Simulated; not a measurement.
# S2LiAl, r2SCAN: a self-consistent calculation at fixed positions

Program: an electronic-structure code (development build), plane waves with its own PAW datasets. The cell is a known structure type with other elements put in, at an estimated volume. It was generated, and needn't be a real material.

## Input

Lengths are in Å, energies in eV and positions fractional. Keys for the starting density, mixing and convergence are left out.

```yaml
crystal:
  lattice:
    - [3.381538, 0.0, 0.0]
    - [-1.690769, 2.928502, 0.0]
    - [0.0, 0.0, 6.140348]
  atoms:
    - { symbol: S, position: [0.3333, 0.6667, 0.235] }
    - { symbol: S, position: [0.6667, 0.3333, 0.765] }
    - { symbol: Li, position: [0.0, 0.0, 0.5] }
    - { symbol: Al, position: [0.0, 0.0, 0.0] }
kpoints:
  mp_grid: { grid: [6, 6, 3], shift: [0.0, 0.0, 0.0] }
magnetization:
  spin_polarized: false
scf:
  occupations: { method: tetrahedron }
  lower_state_search: "off"
hamiltonian:
  pseudopotentials: { kind: paw }
  xc: r2scan
basis:
  ecutwfc: 500
```

## Result

- Free energy: -2562.6410 eV per cell, -640.6602 eV per atom (its zero depends on the PAW datasets)
- Valence electrons: 18
- k-points at the start of the run: 34
- Spin: not polarised

Electrons near each atom are the smooth valence density's integral over a sphere (radii in Å: S 1.32, Li 1.40, Al 1.40). The spheres may overlap, only waves up to 11 Å⁻¹ are summed, and the values aren't ionic charges.

| Atom | Electrons |
|---|---|
| S 1 | 5.54 |
| S 2 | 5.54 |
| Li 3 | 2.84 |
| Al 4 | 2.29 |

Long-wave Fourier components of the smooth valence density, as the integral over the cell of the density times exp(-iG·r), in electrons:

| h k l | d, Å | Re | Im |
|---|---|---|---|
| 0 0 1 | 6.140 | 0.38 | 0.00 |
| 0 0 2 | 3.070 | -3.19 | 0.00 |
| 0 1 0 | 2.929 | -0.36 | 0.00 |
| 1 0 0 | 2.929 | -0.36 | 0.00 |
| 1 -1 0 | 2.929 | -0.36 | 0.00 |
| 0 1 1 | 2.643 | 1.87 | 0.00 |
| 0 1 -1 | 2.643 | -5.35 | 0.00 |
| 1 0 1 | 2.643 | -5.35 | 0.00 |
| 1 0 -1 | 2.643 | 1.87 | 0.00 |
| 1 -1 1 | 2.643 | 1.87 | 0.00 |
| 1 -1 -1 | 2.643 | -5.34 | 0.00 |
| 0 1 2 | 2.119 | 2.82 | 0.00 |
| 0 1 -2 | 2.119 | 2.03 | 0.00 |
| 1 0 2 | 2.119 | 2.03 | 0.00 |

This state isn't known to be the ground state.
